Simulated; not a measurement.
# Pt4Dy2, r2SCAN: a self-consistent calculation at fixed positions

Program: an electronic-structure code (development build), plane waves with its own PAW datasets. The cell is a crystal's, with a point defect. It was generated, and needn't be a real material.

## Input

Lengths are in Å, energies in eV and positions fractional. Keys for the starting density, mixing and convergence are left out.

```yaml
crystal:
  lattice:
    - [0.044897, 4.00483, 3.720089]
    - [3.738981, 0.132765, 3.632222]
    - [3.780441, 3.958422, 0.091304]
  atoms:
    - { symbol: Pt, position: [0.568707, 0.594482, 0.630077] }
    - { symbol: Pt, position: [0.128218, 0.657575, 0.557184] }
    - { symbol: Dy, position: [0.641373, 0.612648, 0.098633] }
    - { symbol: Pt, position: [0.626445, 0.106135, 0.633392] }
    - { symbol: Pt, position: [0.976771, 0.992257, 0.0225] }
    - { symbol: Dy, position: [0.262632, 0.269511, 0.231402] }
kpoints:
  mp_grid: { grid: [4, 4, 4], shift: [0.0, 0.5, 0.0] }
magnetization:
  spin_polarized: false
scf:
  occupations: { method: fermi_dirac }
  lower_state_search: standard
hamiltonian:
  pseudopotentials: { kind: paw }
  xc: r2scan
basis:
  ecutwfc: 500
```

## Result

- Free energy: -71377.4100 eV per cell, -11896.2350 eV per atom (its zero depends on the PAW datasets)
- Energy extrapolated to zero smearing: -71377.1251 eV per cell
- Valence electrons: 112
- k-points at the start of the run: 32
- Spin: not polarised

Electrons near each atom are the smooth valence density's integral over a sphere (radii in Å: Pt 1.40, Dy 1.40). The spheres may overlap, only waves up to 11 Å⁻¹ are summed, and the values aren't ionic charges.

| Atom | Electrons |
|---|---|
| Pt 1 | 17.39 |
| Pt 2 | 17.35 |
| Dy 3 | 18.47 |
| Pt 4 | 17.40 |
| Pt 5 | 16.91 |
| Dy 6 | 17.97 |

Long-wave Fourier components of the smooth valence density, as its integral over the cell times exp(-iG·r), in electrons:

| h k l | d, Å | Re | Im |
|---|---|---|---|
| 1 1 1 | 4.437 | -7.36 | -4.89 |
| 1 0 0 | 4.371 | -10.1 | 4.40 |
| 0 0 1 | 4.297 | -3.66 | -0.89 |
| 0 1 0 | 4.238 | -7.90 | 6.19 |
| 1 0 1 | 3.911 | -4.30 | 0.71 |
| 0 1 1 | 3.737 | -0.96 | 0.48 |
| 1 1 0 | 3.627 | 6.22 | 5.20 |
| 1 1 2 | 2.733 | 19.5 | -2.84 |
| 2 1 1 | 2.725 | 26.8 | -8.37 |
| 1 -1 0 | 2.672 | 22.9 | 0.40 |
| 1 2 1 | 2.603 | 24.4 | -6.73 |
| 1 0 -1 | 2.603 | 18.7 | 11.5 |
| 0 1 -1 | 2.599 | 16.3 | -4.90 |
| 2 1 2 | 2.379 | 27.4 | -10.8 |

This state isn't known to be the ground state.
